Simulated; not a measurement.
# SmO6C3H3, PBE: a self-consistent calculation at fixed positions

Program: an electronic-structure code (development build), plane waves with its own PAW datasets. The cell is strained, with displaced atoms. It was generated, and needn't be a real material.

## Input

Lengths are in Å, energies in eV and positions fractional. Keys for the starting density, mixing and convergence are left out.

```yaml
crystal:
  lattice:
    - [5.251395, 3.070515, 1.351654]
    - [-5.204662, 3.05588, 1.201093]
    - [0.010693, -6.237501, 1.528623]
  atoms:
    - { symbol: Sm, position: [0.837999, 0.841851, 0.843799] }
    - { symbol: O, position: [0.966606, 0.560792, 0.96266] }
    - { symbol: O, position: [0.963174, 0.980348, 0.569092] }
    - { symbol: O, position: [0.553872, 0.966036, 0.974483] }
    - { symbol: O, position: [0.271135, 0.509852, 0.27153] }
    - { symbol: O, position: [0.268656, 0.28316, 0.533464] }
    - { symbol: O, position: [0.537755, 0.285639, 0.287588] }
    - { symbol: C, position: [0.266571, 0.71469, 0.247837] }
    - { symbol: C, position: [0.207576, 0.227553, 0.670827] }
    - { symbol: C, position: [0.706015, 0.239802, 0.238985] }
    - { symbol: H, position: [0.457604, 0.993838, 0.466539] }
    - { symbol: H, position: [0.456991, 0.466857, 0.989112] }
    - { symbol: H, position: [0.971616, 0.462483, 0.461363] }
kpoints:
  mp_grid: { grid: [5, 5, 5], shift: [0.0, 0.5, 0.5] }
magnetization:
  spin_polarized: false
scf:
  occupations: { method: fermi_dirac }
  lower_state_search: "off"
hamiltonian:
  pseudopotentials: { kind: paw }
  xc: pbe
basis:
  ecutwfc: 420
```

## Result

- Free energy: -12446.3711 eV per cell, -957.4132 eV per atom (its zero depends on the PAW datasets)
- Energy extrapolated to zero smearing: -12446.0035 eV per cell
- Valence electrons: 67
- k-points at the start of the run: 63
- Spin: not polarised

Electrons near each atom are the smooth valence density's integral over a sphere (radii in Å: Sm 1.40, O 0.95, C 1.06, H 0.66). The spheres may overlap, only waves up to 11 Å⁻¹ are summed, and the values aren't ionic charges.

| Atom | Electrons |
|---|---|
| Sm 1 | 13.50 |
| O 2 | 5.81 |
| O 3 | 6.10 |
| O 4 | 6.08 |
| O 5 | 5.85 |
| O 6 | 6.05 |
| O 7 | 5.90 |
| C 8 | 4.98 |
| C 9 | 6.08 |
| C 10 | 5.84 |
| H 11 | 0.95 |
| H 12 | 0.77 |
| H 13 | 1.01 |

Long-wave Fourier components of the smooth valence density, as its integral over the cell times exp(-iG·r), in electrons:

| h k l | d, Å | Re | Im |
|---|---|---|---|
| 1 0 -1 | 5.338 | 9.96 | -0.87 |
| 0 1 -1 | 5.319 | 11.0 | 1.26 |
| 1 -1 0 | 5.226 | 10.7 | 1.80 |
| 0 0 1 | 3.809 | 2.59 | 0.74 |
| 1 0 0 | 3.719 | 3.28 | 1.09 |
| 0 1 0 | 3.650 | 2.80 | -0.24 |
| 1 -1 1 | 3.116 | -10.5 | 14.6 |
| 1 1 -2 | 3.097 | -4.68 | -1.48 |
| 1 -1 -1 | 3.042 | -9.83 | -15.1 |
| 2 -1 -1 | 3.042 | -3.90 | 1.47 |
| 1 -2 1 | 3.032 | -4.57 | -1.59 |
| 1 1 -1 | 2.984 | -9.90 | 14.5 |
| 0 1 -2 | 2.737 | 13.3 | 1.86 |
| 1 0 -2 | 2.714 | 12.9 | 1.29 |

This state isn't known to be the ground state.
